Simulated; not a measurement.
# Ba2BiTbO6, PBE +U: a self-consistent calculation at fixed positions

Program: an electronic-structure code (development build), plane waves with its own PAW datasets. The cell is a known structure type with other elements put in, at an estimated volume. It was generated, and needn't be a real material.

## Input

Lengths are in Å, energies in eV and positions fractional. Keys for the starting density, mixing and convergence are left out.

```yaml
crystal:
  lattice:
    - [0.0, 4.333681, 4.333681]
    - [4.333681, 0.0, 4.333681]
    - [4.333681, 4.333681, 0.0]
  atoms:
    - { symbol: Ba, position: [0.25, 0.25, 0.25] }
    - { symbol: Ba, position: [0.75, 0.75, 0.75] }
    - { symbol: Bi, position: [0.0, 0.0, 0.0] }
    - { symbol: Tb, position: [0.5, 0.5, 0.5] }
    - { symbol: O, position: [0.758, 0.242, 0.242] }
    - { symbol: O, position: [0.242, 0.758, 0.242] }
    - { symbol: O, position: [0.242, 0.758, 0.758] }
    - { symbol: O, position: [0.758, 0.242, 0.758] }
    - { symbol: O, position: [0.242, 0.242, 0.758] }
    - { symbol: O, position: [0.758, 0.758, 0.242] }
kpoints:
  mp_grid: { grid: [4, 4, 4], shift: [0.0, 0.0, 0.0] }
magnetization:
  spin_polarized: false
scf:
  occupations: { method: fermi_dirac, width: 0.1105 }
hamiltonian:
  pseudopotentials: { kind: paw }
  xc: pbe
  hubbard:
    projectors: all-electron-ortho-atomic
    sites:
      - { species: Tb, l: f, u_eff: 5.39 }
      - { species: O, l: p, u_eff: 6.88 }
basis:
  ecutwfc: 420
```

## Result

- Free energy: -37631.6331 eV per cell, -3763.1633 eV per atom (its zero depends on the PAW datasets)
- Energy extrapolated to zero smearing: -37631.6331 eV per cell
- Valence electrons: 90
- k-points at the start of the run: 36 (the crystal's symmetry wasn't imposed)
- Spin: not polarised

Electrons near each atom are the smooth valence density's integral over a sphere (radii in Å: Ba 1.40, Bi 1.40, Tb 1.40, O 0.95). The spheres may overlap, only waves up to 11 Å⁻¹ are summed, and the values aren't ionic charges.

| Atom | Electrons |
|---|---|
| Ba 1 | 7.30 |
| Ba 2 | 7.30 |
| Bi 3 | 13.08 |
| Tb 4 | 16.88 |
| O 5 | 5.76 |
| O 6 | 5.76 |
| O 7 | 5.76 |
| O 8 | 5.76 |
| O 9 | 5.76 |
| O 10 | 5.76 |

Eigenvalues of the Hubbard occupation matrices (for one spin):

- Tb 4 4f: 0.01 0.02 0.02 1.00 1.00 1.00 1.00
- O 5 2p: 0.78 0.92 0.92
- O 6 2p: 0.78 0.92 0.92
- O 7 2p: 0.78 0.92 0.92
- O 8 2p: 0.78 0.92 0.92
- O 9 2p: 0.78 0.92 0.92
- O 10 2p: 0.78 0.92 0.92

Long-wave Fourier components of the smooth valence density, as the integral over the cell of the density times exp(-iG·r), in electrons:

| h k l | d, Å | Re | Im |
|---|---|---|---|
| 0 0 1 | 5.004 | -2.28 | 0.00 |
| 0 1 0 | 5.004 | -2.27 | 0.00 |
| 1 0 0 | 5.004 | -2.28 | 0.00 |
| 1 1 1 | 5.004 | -2.28 | 0.00 |
| 0 1 1 | 4.334 | 24.3 | 0.00 |
| 1 0 1 | 4.334 | 24.3 | 0.00 |
| 1 1 0 | 4.334 | 24.3 | 0.00 |
| 1 2 1 | 3.064 | 17.4 | 0.00 |
| 2 1 1 | 3.064 | 17.4 | 0.00 |
| 0 1 -1 | 3.064 | 17.4 | 0.00 |
| 1 0 -1 | 3.064 | 17.4 | 0.00 |
| 1 1 2 | 3.064 | 17.4 | 0.00 |
| 1 -1 0 | 3.064 | 17.4 | 0.00 |
| 0 1 2 | 2.613 | -4.04 | 0.00 |

This state isn't known to be the ground state. Spin polarisation was switched off, and a magnetic state may lie much lower.
